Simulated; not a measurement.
# Zn7S8, r2SCAN: a self-consistent calculation at fixed positions

Program: an electronic-structure code (development build), plane waves with its own PAW datasets. The cell is a crystal's, with a point defect. It was generated, and needn't be a real material.

## Input

Lengths are in Å, energies in eV and positions fractional. Keys for the starting density, mixing and convergence are left out.

```yaml
crystal:
  lattice:
    - [0.0, 5.37833614, 5.37833614]
    - [5.37833614, 0.0, 5.37833614]
    - [5.37833614, 5.37833614, 0.0]
  atoms:
    - { symbol: Zn, position: [0.0, 0.0, 0.5] }
    - { symbol: Zn, position: [0.0, 0.5, 0.0] }
    - { symbol: Zn, position: [0.0, 0.5, 0.5] }
    - { symbol: Zn, position: [0.5, 0.0, 0.0] }
    - { symbol: Zn, position: [0.5, 0.0, 0.5] }
    - { symbol: Zn, position: [0.5, 0.5, 0.0] }
    - { symbol: Zn, position: [0.5, 0.5, 0.5] }
    - { symbol: S, position: [0.128028929, 0.128028929, 0.128028929], spin: 1.0 }
    - { symbol: S, position: [0.128028929, 0.128028929, 0.615913214], spin: -1.0 }
    - { symbol: S, position: [0.128028929, 0.615913214, 0.128028929], spin: -1.0 }
    - { symbol: S, position: [0.125, 0.625, 0.625] }
    - { symbol: S, position: [0.615913214, 0.128028929, 0.128028929], spin: -1.0 }
    - { symbol: S, position: [0.625, 0.125, 0.625] }
    - { symbol: S, position: [0.625, 0.625, 0.125] }
    - { symbol: S, position: [0.625, 0.625, 0.625] }
kpoints:
  mp_grid: { grid: [3, 3, 3], shift: [0.0, 0.0, 0.0] }
magnetization:
  spin_polarized: true
scf:
  occupations: { method: fermi_dirac }
hamiltonian:
  pseudopotentials: { kind: paw }
  xc: r2scan
basis:
  ecutwfc: 500
total_charge: -1
```

## Result

- Free energy: -30532.5343 eV per cell, -2035.5023 eV per atom (its zero depends on the PAW datasets)
- Energy extrapolated to zero smearing: -30532.4592 eV per cell
- Valence electrons: 133
- k-points at the start of the run: 6
- Spin: collinear
- Total spin moment of the cell: about -0.7 μB

Electrons near each atom are the smooth valence density's integral over a sphere (radii in Å: Zn 1.40, S 1.32). The spheres may overlap, only waves up to 11 Å⁻¹ are summed, and the values aren't ionic charges. The spin moments are the program's own, from other spheres that don't overlap.

| Atom | Electrons | Spin moment, μB |
|---|---|---|
| Zn 1 | 11.54 | -0.01 |
| Zn 2 | 11.54 | -0.01 |
| Zn 3 | 11.54 | -0.01 |
| Zn 4 | 11.54 | -0.01 |
| Zn 5 | 11.54 | -0.01 |
| Zn 6 | 11.54 | -0.01 |
| Zn 7 | 11.53 | 0.00 |
| S 8 | 5.40 | -0.11 |
| S 9 | 5.40 | -0.11 |
| S 10 | 5.40 | -0.11 |
| S 11 | 5.52 | 0.00 |
| S 12 | 5.40 | -0.11 |
| S 13 | 5.52 | 0.00 |
| S 14 | 5.52 | 0.00 |
| S 15 | 5.52 | 0.00 |

Long-wave Fourier components of the smooth valence density, as its integral over the cell times exp(-iG·r), in electrons:

| h k l | d, Å | Re | Im |
|---|---|---|---|
| 0 0 1 | 6.210 | -11.0 | -0.52 |
| 0 1 0 | 6.210 | -11.0 | -0.52 |
| 1 0 0 | 6.210 | -11.0 | -0.52 |
| 1 1 1 | 6.210 | -11.0 | 0.53 |
| 0 1 1 | 5.378 | -11.1 | 0.00 |
| 1 0 1 | 5.378 | -11.1 | 0.00 |
| 1 1 0 | 5.378 | -11.1 | 0.00 |
| 0 1 -1 | 3.803 | -9.24 | 0.00 |
| 1 0 -1 | 3.803 | -9.24 | 0.00 |
| 1 1 2 | 3.803 | -9.24 | 0.00 |
| 1 -1 0 | 3.803 | -9.24 | 0.00 |
| 1 2 1 | 3.803 | -9.24 | 0.00 |
| 2 1 1 | 3.803 | -9.24 | 0.00 |
| 0 1 2 | 3.243 | -8.76 | 0.17 |

This state isn't known to be the ground state.
